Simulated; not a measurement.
# Fe2Se7Sc4, PBE: a self-consistent calculation at fixed positions

Program: an electronic-structure code (development build), plane waves with its own PAW datasets. The cell is a crystal's, with a point defect. It was generated, and needn't be a real material.

## Input

Lengths are in Å, energies in eV and positions fractional. Keys for the starting density, mixing and convergence are left out.

```yaml
crystal:
  lattice:
    - [-0.167686, 5.378946, 5.369074]
    - [5.325621, -0.017608, 5.218996]
    - [5.420017, 5.323264, -0.112005]
  atoms:
    - { symbol: Fe, position: [0.008333, 0.990954, 0.003709] }
    - { symbol: Fe, position: [0.245665, 0.263775, 0.243697] }
    - { symbol: Se, position: [0.42313, 0.859183, 0.861802] }
    - { symbol: Se, position: [0.385162, 0.392936, 0.834211] }
    - { symbol: Se, position: [0.850042, 0.408772, 0.879606] }
    - { symbol: Se, position: [0.849219, 0.401821, 0.373938] }
    - { symbol: Se, position: [0.874247, 0.857836, 0.862565] }
    - { symbol: Se, position: [0.386112, 0.847805, 0.371773] }
    - { symbol: Se, position: [0.882523, 0.870226, 0.388329] }
    - { symbol: Sc, position: [0.643479, 0.623339, 0.620006] }
    - { symbol: Sc, position: [0.11518, 0.628735, 0.624921] }
    - { symbol: Sc, position: [0.626354, 0.639421, 0.108784] }
    - { symbol: Sc, position: [0.618879, 0.120997, 0.629466] }
kpoints:
  mp_grid: { grid: [3, 3, 3], shift: [0.5, 0.5, 0.5] }
magnetization:
  spin_polarized: false
scf:
  occupations: { method: fermi_dirac }
  lower_state_search: "off"
hamiltonian:
  pseudopotentials: { kind: paw }
  xc: pbe
basis:
  ecutwfc: 420
```

## Result

- Free energy: -55796.5815 eV per cell, -4292.0447 eV per atom (its zero depends on the PAW datasets)
- Energy extrapolated to zero smearing: -55796.2175 eV per cell
- Valence electrons: 188
- k-points at the start of the run: 14
- Spin: not polarised

Electrons near each atom are the smooth valence density's integral over a sphere (radii in Å: Fe 1.40, Se 1.40, Sc 1.40). The spheres may overlap, only waves up to 11 Å⁻¹ are summed, and the values aren't ionic charges.

| Atom | Electrons |
|---|---|
| Fe 1 | 15.29 |
| Fe 2 | 15.13 |
| Se 3 | 15.30 |
| Se 4 | 15.18 |
| Se 5 | 15.24 |
| Se 6 | 15.18 |
| Se 7 | 15.21 |
| Se 8 | 15.14 |
| Se 9 | 15.23 |
| Sc 10 | 9.80 |
| Sc 11 | 9.75 |
| Sc 12 | 9.87 |
| Sc 13 | 9.68 |

Long-wave Fourier components of the smooth valence density, as its integral over the cell times exp(-iG·r), in electrons:

| h k l | d, Å | Re | Im |
|---|---|---|---|
| 1 0 0 | 6.364 | 6.10 | 16.7 |
| 0 0 1 | 6.277 | 8.02 | 13.4 |
| 0 1 0 | 6.133 | 2.30 | 19.9 |
| 1 1 1 | 6.107 | -14.6 | 3.24 |
| 0 1 1 | 5.452 | -2.24 | -12.9 |
| 1 0 1 | 5.359 | -4.21 | -15.4 |
| 1 1 0 | 5.345 | -3.88 | -13.1 |
| 1 0 -1 | 3.913 | 14.5 | 5.86 |
| 1 -1 0 | 3.848 | 15.6 | -3.35 |
| 2 1 1 | 3.797 | 39.4 | 0.93 |
| 1 1 2 | 3.797 | 39.1 | -5.65 |
| 0 1 -1 | 3.772 | 14.0 | 1.99 |
| 1 2 1 | 3.728 | 39.0 | -8.62 |
| 1 -1 -1 | 3.336 | 26.2 | 11.1 |

This state isn't known to be the ground state.
